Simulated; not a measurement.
# C8Ca4, r2SCAN: a self-consistent calculation at fixed positions

Program: an electronic-structure code (development build), plane waves with its own PAW datasets. The cell is strained, with displaced atoms. It was generated, and needn't be a real material.

## Input

Lengths are in Å, energies in eV and positions fractional. Keys for the starting density, mixing and convergence are left out.

```yaml
crystal:
  lattice:
    - [4.20236054, 5.87162442, -0.01225233]
    - [4.18015703, -5.87046135, -0.01264445]
    - [0.18274567, 0.23131375, -3.87751358]
  atoms:
    - { symbol: C, position: [0.31897813, 0.04851061, 0.81484141] }
    - { symbol: C, position: [0.68615903, 0.94281879, 0.19685865] }
    - { symbol: Ca, position: [0.50609422, 0.22808883, 0.29445324] }
    - { symbol: Ca, position: [0.46863117, 0.76351473, 0.74784541] }
    - { symbol: Ca, position: [0.97981013, 0.780113, 0.22268925] }
    - { symbol: Ca, position: [0.02690641, 0.22709398, 0.7734938] }
    - { symbol: C, position: [0.18150587, 0.92941646, 0.66687646] }
    - { symbol: C, position: [0.80333359, 0.05080729, 0.31857211] }
    - { symbol: C, position: [0.73558501, 0.430509, 0.68081062] }
    - { symbol: C, position: [0.25140186, 0.56188632, 0.3166076] }
    - { symbol: C, position: [0.75256643, 0.55781654, 0.79935702] }
    - { symbol: C, position: [0.24124677, 0.415251, 0.19074689] }
kpoints:
  mp_grid: { grid: [3, 3, 5], shift: [0.0, 0.0, 0.0] }
magnetization:
  spin_polarized: false
scf:
  occupations: { method: fermi_dirac, width: 0.0244 }
  lower_state_search: "off"
hamiltonian:
  pseudopotentials: { kind: paw }
  xc: r2scan
total_charge: -1
basis:
  ecutwfc: 500
```

## Result

- Free energy: -9285.8262 eV per cell, -773.8188 eV per atom (its zero depends on the PAW datasets)
- Energy extrapolated to zero smearing: -9285.8232 eV per cell
- Valence electrons: 73
- k-points at the start of the run: 23
- Spin: not polarised

Electrons near each atom are the smooth valence density's integral over a sphere (radii in Å: C 1.06, Ca 1.40). The spheres may overlap, only waves up to 11 Å⁻¹ are summed, and the values aren't ionic charges.

| Atom | Electrons |
|---|---|
| C 1 | 4.34 |
| C 2 | 4.79 |
| Ca 3 | 8.53 |
| Ca 4 | 8.49 |
| Ca 5 | 8.53 |
| Ca 6 | 8.49 |
| C 7 | 4.34 |
| C 8 | 4.79 |
| C 9 | 5.02 |
| C 10 | 4.57 |
| C 11 | 5.00 |
| C 12 | 4.60 |

Long-wave Fourier components of the smooth valence density, as its integral over the cell times exp(-iG·r), in electrons:

| h k l | d, Å | Re | Im |
|---|---|---|---|
| 0 1 0 | 6.816 | 5.22 | -0.12 |
| 1 0 0 | 6.810 | -0.37 | -1.49 |
| 1 -1 0 | 5.861 | 1.07 | -0.52 |
| 1 1 0 | 4.186 | 0.28 | 0.28 |
| 0 0 1 | 3.877 | -0.89 | 0.16 |
| 1 -2 0 | 3.542 | -0.26 | 0.83 |
| 2 -1 0 | 3.539 | 10.6 | 0.66 |
| 1 0 1 | 3.484 | 4.05 | -0.61 |
| 0 2 0 | 3.408 | -8.79 | 1.36 |
| 2 0 0 | 3.405 | 5.13 | 0.48 |
| 0 1 1 | 3.379 | -0.28 | 0.27 |
| 0 1 -1 | 3.361 | 0.45 | 2.55 |
| 1 -1 1 | 3.326 | -1.41 | 0.47 |
| 1 0 -1 | 3.265 | -0.18 | 0.04 |

This state isn't known to be the ground state.
